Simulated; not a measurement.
# Pd3Sn, a composed functional: a self-consistent calculation at fixed positions

Program: an electronic-structure code (development build), plane waves with its own PAW datasets. The cell is a known structure type with other elements put in, at an estimated volume. It was generated, and needn't be a real material.

## Input

Lengths are in Å, energies in eV and positions fractional. Keys for the starting density, mixing and convergence are left out.

```yaml
crystal:
  lattice:
    - [3.902064, 0.0, 0.0]
    - [0.0, 3.902064, 0.0]
    - [0.0, 0.0, 3.902064]
  atoms:
    - { symbol: Pd, position: [0.5, 0.5, 0.0] }
    - { symbol: Pd, position: [0.0, 0.5, 0.5] }
    - { symbol: Pd, position: [0.5, 0.0, 0.5] }
    - { symbol: Sn, position: [0.0, 0.0, 0.0] }
kpoints:
  mp_grid: { grid: [3, 3, 3], shift: [0, 0, 0] }
magnetization:
  spin_polarized: false
scf:
  occupations: { method: fermi_dirac }
hamiltonian:
  pseudopotentials: { kind: paw }
  xc:
    exchange: pbe
    correlation: pbe
    exx: [{ coeff: 0.394, omega: 0.996 }, { coeff: 0.053 }]
basis:
  ecutwfc: 420
```

## Result

The hybrid ran on the mesh above. Its free energy and density were then corrected to a 5×5×5 mesh, by adding the change that a PBE run showed between the two meshes.

- Free energy: -26962.1734 eV per cell, -6740.5433 eV per atom (its zero depends on the PAW datasets)
- Valence electrons: 68
- k-points at the start of the run: 4
- Spin: not polarised

Electrons near each atom are the smooth valence density's integral over a sphere (radii in Å: Pd 1.40, Sn 1.40). The spheres may overlap, only waves up to 11 Å⁻¹ are summed, and the values aren't ionic charges.

| Atom | Electrons |
|---|---|
| Pd 1 | 17.57 |
| Pd 2 | 17.57 |
| Pd 3 | 17.57 |
| Sn 4 | 12.43 |

Long-wave Fourier components of the smooth valence density, as its integral over the cell times exp(-iG·r), in electrons:

| h k l | d, Å | Re | Im |
|---|---|---|---|
| 0 0 1 | 3.902 | -4.04 | 0.00 |
| 0 1 0 | 3.902 | -4.04 | 0.00 |
| 1 0 0 | 3.902 | -4.04 | 0.00 |
| 0 1 1 | 2.759 | -3.35 | 0.00 |
| 0 1 -1 | 2.759 | -3.35 | 0.00 |
| 1 0 1 | 2.759 | -3.35 | 0.00 |
| 1 0 -1 | 2.759 | -3.35 | 0.00 |
| 1 1 0 | 2.759 | -3.35 | 0.00 |
| 1 -1 0 | 2.759 | -3.35 | 0.00 |
| 1 1 1 | 2.253 | 32.3 | 0.00 |
| 1 1 -1 | 2.253 | 32.3 | 0.00 |
| 1 -1 1 | 2.253 | 32.3 | 0.00 |
| 1 -1 -1 | 2.253 | 32.3 | 0.00 |
| 0 0 2 | 1.951 | 26.5 | 0.00 |

This state isn't known to be the ground state.
